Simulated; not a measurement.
# WFeO3, HSE06: a self-consistent calculation at fixed positions

Program: an electronic-structure code (development build), plane waves with its own PAW datasets. The cell is a known structure type with other elements put in, at an estimated volume. It was generated, and needn't be a real material.

## Input

Lengths are in Å, energies in eV and positions fractional. Keys for the starting density, mixing and convergence are left out.

```yaml
crystal:
  lattice:
    - [-3.46273521, 0.0, 0.0]
    - [0.0, -2.46579001, 2.47339432]
    - [0.0, 2.46579001, 2.47339432]
  atoms:
    - { symbol: W, position: [0.0, 0.0, 0.0], spin: 1.0 }
    - { symbol: Fe, position: [0.5, 0.5079, 0.5079], spin: 4.0 }
    - { symbol: O, position: [0.0, 0.4921, 0.4921] }
    - { symbol: O, position: [0.5, 0.99371, 0.50251] }
    - { symbol: O, position: [0.5, 0.50251, 0.99371] }
kpoints:
  mp_grid: { grid: [5, 5, 5], shift: [0, 0, 0] }
magnetization:
  spin_polarized: true
scf:
  occupations: { method: fermi_dirac }
hamiltonian:
  pseudopotentials: { kind: paw }
  xc: hse06
basis:
  ecutwfc: 420
```

## Result

- Free energy: -16558.1554 eV per cell, -3311.6311 eV per atom (its zero depends on the PAW datasets)
- Energy extrapolated to zero smearing: -16558.1278 eV per cell
- Valence electrons: 48
- k-points at the start of the run: 27
- Spin: collinear
- Total spin moment of the cell: about 2.0 μB

Electrons near each atom are the smooth valence density's integral over a sphere (radii in Å: W 1.40, Fe 1.40, O 0.95). The spheres may overlap, only waves up to 11 Å⁻¹ are summed, and the values aren't ionic charges. The spin moments are the program's own, from other spheres that don't overlap.

| Atom | Electrons | Spin moment, μB |
|---|---|---|
| W 1 | 11.98 | 1.97 |
| Fe 2 | 19.64 | -0.68 |
| O 3 | 5.95 | -0.01 |
| O 4 | 5.94 | -0.01 |
| O 5 | 5.94 | -0.01 |

Long-wave Fourier components of the smooth valence density, as its integral over the cell times exp(-iG·r), in electrons:

| h k l | d, Å | Re | Im |
|---|---|---|---|
| 0 1 0 | 3.493 | -8.67 | 0.63 |
| 0 0 1 | 3.493 | -8.67 | 0.63 |
| 1 0 0 | 3.463 | -8.66 | 0.00 |
| 0 1 1 | 2.473 | 11.8 | -0.81 |
| 0 1 -1 | 2.466 | 11.8 | 0.00 |
| 1 0 1 | 2.459 | 11.8 | -0.91 |
| 1 0 -1 | 2.459 | 11.8 | 0.91 |
| 1 1 0 | 2.459 | 11.8 | -0.91 |
| 1 -1 0 | 2.459 | 11.8 | 0.91 |
| 1 1 1 | 2.013 | 4.81 | 1.31 |
| 1 -1 -1 | 2.013 | 4.75 | -1.31 |
| 1 1 -1 | 2.009 | 4.76 | 0.00 |
| 1 -1 1 | 2.009 | 4.76 | 0.00 |
| 0 2 0 | 1.746 | 17.6 | -0.36 |

This state isn't known to be the ground state. A hybrid can settle in a wrong state on a partly filled d or f shell, so these values are doubtful.
